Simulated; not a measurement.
# Ni2LaSi2, a composed functional: a self-consistent calculation at fixed positions

Program: an electronic-structure code (development build), plane waves with its own PAW datasets. The cell is a known structure type with other elements put in, then strained and with its atoms displaced. It was generated, and needn't be a real material.

## Input

Lengths are in Å, energies in eV and positions fractional. Keys for the starting density, mixing and convergence are left out.

```yaml
crystal:
  lattice:
    - [0.083736, 3.892425, -0.041193]
    - [4.140126, 0.083736, 0.059466]
    - [2.041356, 2.036969, -4.983744]
  atoms:
    - { symbol: Ni, position: [0.765258, 0.243699, 0.502093], spin: 2.0 }
    - { symbol: Ni, position: [0.224249, 0.781958, 0.518795], spin: 2.0 }
    - { symbol: La, position: [0.014007, 0.035614, 0.970885] }
    - { symbol: Si, position: [0.414953, 0.358493, 0.279563] }
    - { symbol: Si, position: [0.695459, 0.633148, 0.739034] }
kpoints:
  mp_grid: { grid: [5, 5, 4], shift: [0, 0, 0] }
magnetization:
  spin_polarized: true
scf:
  occupations: { method: fermi_dirac }
hamiltonian:
  pseudopotentials: { kind: paw }
  xc:
    exchange: pbe
    correlation: pbe
    exx: { coeff: 0.209, omega: 0.179 }
basis:
  ecutwfc: 420
```

## Result

- Free energy: -19204.9515 eV per cell, -3840.9903 eV per atom (its zero depends on the PAW datasets)
- Energy extrapolated to zero smearing: -19204.9138 eV per cell
- Valence electrons: 55
- k-points at the start of the run: 51
- Spin: collinear
- Total spin moment of the cell: about 0.7 μB

Electrons near each atom are the smooth valence density's integral over a sphere (radii in Å: Ni 1.38, La 1.40, Si 1.40). The spheres may overlap, only waves up to 11 Å⁻¹ are summed, and the values aren't ionic charges. The spin moments are the program's own, from other spheres that don't overlap.

| Atom | Electrons | Spin moment, μB |
|---|---|---|
| Ni 1 | 18.09 | 0.30 |
| Ni 2 | 18.17 | 0.26 |
| La 3 | 8.28 | 0.02 |
| Si 4 | 3.71 | 0.01 |
| Si 5 | 4.02 | 0.01 |

Long-wave Fourier components of the smooth valence density, as its integral over the cell times exp(-iG·r), in electrons:

| h k l | d, Å | Re | Im |
|---|---|---|---|
| 0 0 1 | 4.990 | -25.6 | 3.52 |
| 0 1 0 | 3.861 | 6.79 | -1.65 |
| 0 1 1 | 3.782 | -1.98 | 0.58 |
| 1 0 1 | 3.650 | 0.93 | 1.53 |
| 1 0 0 | 3.598 | 7.12 | 0.42 |
| 1 1 1 | 2.895 | -21.3 | 1.79 |
| 1 -1 0 | 2.776 | -20.5 | -3.16 |
| 0 1 -1 | 2.630 | 2.26 | -1.09 |
| 0 1 2 | 2.556 | 9.33 | -0.87 |
| 1 0 2 | 2.555 | 4.18 | 0.23 |
| 1 1 0 | 2.509 | 27.1 | -1.89 |
| 1 0 -1 | 2.502 | -0.99 | -1.48 |
| 1 1 2 | 2.499 | 26.8 | -4.16 |
| 0 0 2 | 2.495 | 25.7 | -2.13 |

This state isn't known to be the ground state.
